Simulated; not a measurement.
# Yb2Si4, r2SCAN: a self-consistent calculation at fixed positions

Program: an electronic-structure code (development build), plane waves with its own PAW datasets. The cell is disordered. It was generated, and needn't be a real material.

## Input

Lengths are in Å, energies in eV and positions fractional. Keys for the starting density, mixing and convergence are left out.

```yaml
crystal:
  lattice:
    - [5.00638, 0.73991, -0.328123]
    - [-0.391328, 3.922926, -0.339885]
    - [0.617493, -0.413018, 5.06435]
  atoms:
    - { symbol: Yb, position: [0.942499, 0.500502, 0.343768] }
    - { symbol: Yb, position: [0.442644, 0.480891, 0.962148] }
    - { symbol: Si, position: [0.284925, 0.903787, 0.636091] }
    - { symbol: Si, position: [0.856613, 0.860522, 0.964167] }
    - { symbol: Si, position: [0.451773, 0.309136, 0.438024] }
    - { symbol: Si, position: [0.965624, 0.312165, 0.811134] }
kpoints:
  mp_grid: { grid: [4, 5, 4], shift: [0.0, 0.5, 0.0] }
magnetization:
  spin_polarized: false
scf:
  occupations: { method: cold, width: 0.07 }
  lower_state_search: standard
hamiltonian:
  pseudopotentials: { kind: paw }
  xc: r2scan
basis:
  ecutwfc: 500
```

## Result

- Free energy: -30166.4573 eV per cell, -5027.7429 eV per atom (its zero depends on the PAW datasets)
- Energy extrapolated to zero smearing: -30166.4578 eV per cell
- Valence electrons: 64
- k-points at the start of the run: 42
- Spin: not polarised

Electrons near each atom are the smooth valence density's integral over a sphere (radii in Å: Yb 1.40, Si 1.40). The spheres may overlap, only waves up to 11 Å⁻¹ are summed, and the values aren't ionic charges.

| Atom | Electrons |
|---|---|
| Yb 1 | 22.43 |
| Yb 2 | 22.50 |
| Si 3 | 3.82 |
| Si 4 | 3.85 |
| Si 5 | 3.74 |
| Si 6 | 4.17 |

Long-wave Fourier components of the smooth valence density, as its integral over the cell times exp(-iG·r), in electrons:

| h k l | d, Å | Re | Im |
|---|---|---|---|
| 1 0 0 | 5.057 | 1.08 | -0.70 |
| 0 0 1 | 5.031 | 7.98 | -8.26 |
| 0 1 0 | 3.887 | -36.1 | -3.30 |
| 1 0 1 | 3.666 | -15.3 | -22.9 |
| 1 0 -1 | 3.475 | -29.4 | 9.06 |
| 0 1 -1 | 3.384 | -7.20 | -12.0 |
| 1 1 0 | 3.178 | -0.81 | 1.97 |
| 1 -1 0 | 2.995 | 1.01 | -2.73 |
| 0 1 1 | 2.839 | -5.82 | 9.01 |
| 1 1 -1 | 2.835 | 26.0 | -5.28 |
| 1 -1 1 | 2.790 | 17.5 | 22.9 |
| 1 1 1 | 2.559 | 15.2 | 24.2 |
| 2 0 0 | 2.529 | 22.3 | 20.7 |
| 0 0 2 | 2.515 | 7.74 | 20.6 |

This state isn't known to be the ground state.
